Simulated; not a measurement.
# F6SbNa, r2SCAN: a self-consistent calculation at fixed positions

Program: an electronic-structure code (development build), plane waves with its own PAW datasets. The cell is a crystal's, with a point defect. It was generated, and needn't be a real material.

## Input

Lengths are in Å, energies in eV and positions fractional. Keys for the starting density, mixing and convergence are left out.

```yaml
crystal:
  lattice:
    - [-0.085495, 4.116586, 4.126998]
    - [4.053652, -0.040664, 4.082167]
    - [4.029574, 4.047678, -0.016586]
  atoms:
    - { symbol: F, position: [0.014289, 0.008629, 0.993665] }
    - { symbol: F, position: [0.774636, 0.19913, 0.222296] }
    - { symbol: F, position: [0.242026, 0.758162, 0.216987] }
    - { symbol: F, position: [0.217113, 0.793728, 0.775793] }
    - { symbol: F, position: [0.775294, 0.241404, 0.785808] }
    - { symbol: Sb, position: [0.222939, 0.218406, 0.797137] }
    - { symbol: F, position: [0.767645, 0.773855, 0.225611] }
    - { symbol: Na, position: [0.523237, 0.482873, 0.474756] }
kpoints:
  mp_grid: { grid: [4, 4, 4], shift: [0.0, 0.0, 0.5] }
magnetization:
  spin_polarized: false
scf:
  occupations: { method: methfessel_paxton, width: 0.2901 }
  lower_state_search: "off"
hamiltonian:
  pseudopotentials: { kind: paw }
  xc: r2scan
total_charge: 2
basis:
  ecutwfc: 500
```

## Result

- Free energy: -12830.7018 eV per cell, -1603.8377 eV per atom (its zero depends on the PAW datasets)
- Energy extrapolated to zero smearing: -12830.6925 eV per cell
- Valence electrons: 64
- k-points at the start of the run: 32
- Spin: not polarised

Electrons near each atom are the smooth valence density's integral over a sphere (radii in Å: F 0.96, Sb 1.40, Na 1.40). The spheres may overlap, only waves up to 11 Å⁻¹ are summed, and the values aren't ionic charges.

| Atom | Electrons |
|---|---|
| F 1 | 6.71 |
| F 2 | 6.46 |
| F 3 | 6.47 |
| F 4 | 6.43 |
| F 5 | 6.46 |
| Sb 6 | 12.98 |
| F 7 | 6.37 |
| Na 8 | 8.52 |

Long-wave Fourier components of the smooth valence density, as its integral over the cell times exp(-iG·r), in electrons:

| h k l | d, Å | Re | Im |
|---|---|---|---|
| 1 0 0 | 4.811 | 4.69 | -4.11 |
| 0 1 0 | 4.741 | 5.97 | -5.62 |
| 0 0 1 | 4.704 | 7.52 | 3.34 |
| 1 1 1 | 4.678 | 6.81 | -6.27 |
| 1 1 0 | 4.112 | 21.9 | -3.35 |
| 1 0 1 | 4.101 | 30.0 | -0.13 |
| 0 1 1 | 4.083 | 30.5 | 0.47 |
| 1 -1 0 | 2.933 | 5.57 | -1.34 |
| 1 0 -1 | 2.919 | -0.87 | -5.73 |
| 2 1 1 | 2.914 | -1.27 | -0.04 |
| 0 1 -1 | 2.894 | -0.77 | -3.15 |
| 1 2 1 | 2.876 | -0.34 | -1.47 |
| 1 1 2 | 2.856 | 6.25 | -0.07 |
| 2 0 1 | 2.499 | -3.01 | -2.18 |

This state isn't known to be the ground state.
